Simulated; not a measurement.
# CuCl2Ca2O2, r2SCANh: a self-consistent calculation at fixed positions

Program: an electronic-structure code (development build), plane waves with its own PAW datasets. The cell matches entry 1550295 of the Crystallography Open Database, at 1.018 times its volume per atom.

## Input

Lengths are in Å, energies in eV and positions fractional. Keys for the starting density, mixing and convergence are left out.

```yaml
crystal:
  lattice:
    - [0.0, 3.890649, 0.0]
    - [3.890649, 0.0, 0.0]
    - [1.945325, 1.945325, -7.560061]
  atoms:
    - { symbol: Cu, position: [0.5, 0.5, 0.0] }
    - { symbol: Cl, position: [0.31738, 0.31738, 0.36524] }
    - { symbol: Cl, position: [0.68262, 0.68262, 0.63476] }
    - { symbol: Ca, position: [0.10434, 0.10434, 0.79132] }
    - { symbol: Ca, position: [0.89566, 0.89566, 0.20868] }
    - { symbol: O, position: [0.5, 0.0, 0.0] }
    - { symbol: O, position: [0.0, 0.5, 0.0] }
kpoints:
  mp_grid: { grid: [3, 3, 2], shift: [0, 0, 0] }
magnetization:
  spin_polarized: false
scf:
  occupations: { method: fermi_dirac }
hamiltonian:
  pseudopotentials: { kind: paw }
  xc: r2scanh
basis:
  ecutwfc: 500
```

## Result

The hybrid ran on the mesh above. Its free energy and density were then corrected to a 5×5×3 mesh, by adding the change that an r2SCAN run showed between the two meshes.

- Free energy: -13588.2031 eV per cell, -1941.1719 eV per atom (its zero depends on the PAW datasets)
- Valence electrons: 65
- k-points at the start of the run: 8
- Spin: not polarised

Electrons near each atom are the smooth valence density's integral over a sphere (radii in Å: Cu 1.40, Cl 1.28, Ca 1.40, O 0.95). The spheres may overlap, only waves up to 11 Å⁻¹ are summed, and the values aren't ionic charges.

| Atom | Electrons |
|---|---|
| Cu 1 | 19.19 |
| Cl 2 | 6.27 |
| Cl 3 | 6.27 |
| Ca 4 | 8.39 |
| Ca 5 | 8.39 |
| O 6 | 5.73 |
| O 7 | 5.73 |

Long-wave Fourier components of the smooth valence density, as its integral over the cell times exp(-iG·r), in electrons:

| h k l | d, Å | Re | Im |
|---|---|---|---|
| 0 0 1 | 7.560 | 25.8 | 0.00 |
| 0 0 2 | 3.780 | 13.5 | 0.00 |
| 0 1 0 | 3.768 | -9.11 | 0.00 |
| 0 1 1 | 3.768 | -9.11 | 0.00 |
| 1 0 0 | 3.768 | -9.11 | 0.00 |
| 1 0 1 | 3.768 | -9.11 | 0.00 |
| 0 1 2 | 3.080 | -11.9 | 0.00 |
| 0 1 -1 | 3.080 | -11.9 | 0.00 |
| 1 0 2 | 3.080 | -11.9 | 0.00 |
| 1 0 -1 | 3.080 | -11.9 | 0.00 |
| 1 1 1 | 2.751 | 21.9 | 0.00 |
| 1 -1 0 | 2.751 | 21.9 | 0.00 |
| 1 1 0 | 2.585 | 4.25 | 0.00 |
| 1 1 2 | 2.585 | 4.25 | 0.00 |

This state isn't known to be the ground state.
